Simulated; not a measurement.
# CdCl2, a composed functional: a self-consistent calculation at fixed positions

Program: an electronic-structure code (development build), plane waves with its own PAW datasets. The cell is strained, with displaced atoms. It was generated, and needn't be a real material.

## Input

Lengths are in Å, energies in eV and positions fractional. Keys for the starting density, mixing and convergence are left out.

```yaml
crystal:
  lattice:
    - [3.910596, -0.001418, -0.014503]
    - [-1.956526, 3.374379, 0.006937]
    - [-1.977631, 1.124718, 5.881793]
  atoms:
    - { symbol: Cd, position: [0.067956, 0.016187, 0.992811] }
    - { symbol: Cl, position: [0.207367, 0.734978, 0.725497] }
    - { symbol: Cl, position: [0.771304, 0.254295, 0.269451] }
kpoints:
  mp_grid: { grid: [5, 5, 3], shift: [0.5, 0.0, 0.0] }
magnetization:
  spin_polarized: false
scf:
  occupations: { method: fermi_dirac }
  lower_state_search: "off"
hamiltonian:
  pseudopotentials: { kind: paw }
  xc: { exchange: rpbe, correlation: lyp }
basis:
  ecutwfc: 420
```

## Result

- Free energy: -10431.7419 eV per cell, -3477.2473 eV per atom (its zero depends on the PAW datasets)
- Energy extrapolated to zero smearing: -10431.7419 eV per cell
- Valence electrons: 34
- k-points at the start of the run: 38
- Spin: not polarised

Electrons near each atom are the smooth valence density's integral over a sphere (radii in Å: Cd 1.40, Cl 1.28). The spheres may overlap, only waves up to 11 Å⁻¹ are summed, and the values aren't ionic charges.

| Atom | Electrons |
|---|---|
| Cd 1 | 18.50 |
| Cl 2 | 6.19 |
| Cl 3 | 6.18 |

Long-wave Fourier components of the smooth valence density, as its integral over the cell times exp(-iG·r), in electrons:

| h k l | d, Å | Re | Im |
|---|---|---|---|
| 0 0 1 | 5.875 | 15.9 | 0.76 |
| 1 -1 -1 | 3.328 | 13.3 | -5.16 |
| 1 0 0 | 3.318 | 14.5 | -5.78 |
| 0 1 0 | 3.314 | 13.6 | -1.46 |
| 1 0 -1 | 3.165 | 4.83 | -6.73 |
| 1 -1 0 | 3.153 | 5.66 | -4.70 |
| 0 1 1 | 3.150 | 6.43 | -1.15 |
| 0 0 2 | 2.937 | 6.61 | 0.99 |
| 1 -1 -2 | 2.692 | 17.3 | -5.03 |
| 0 1 -1 | 2.679 | 18.1 | -1.72 |
| 1 0 1 | 2.675 | 17.0 | -4.18 |
| 1 0 -2 | 2.448 | 10.3 | -5.70 |
| 0 1 2 | 2.437 | 13.0 | -0.04 |
| 1 -1 1 | 2.433 | 12.2 | -3.12 |

This state isn't known to be the ground state.
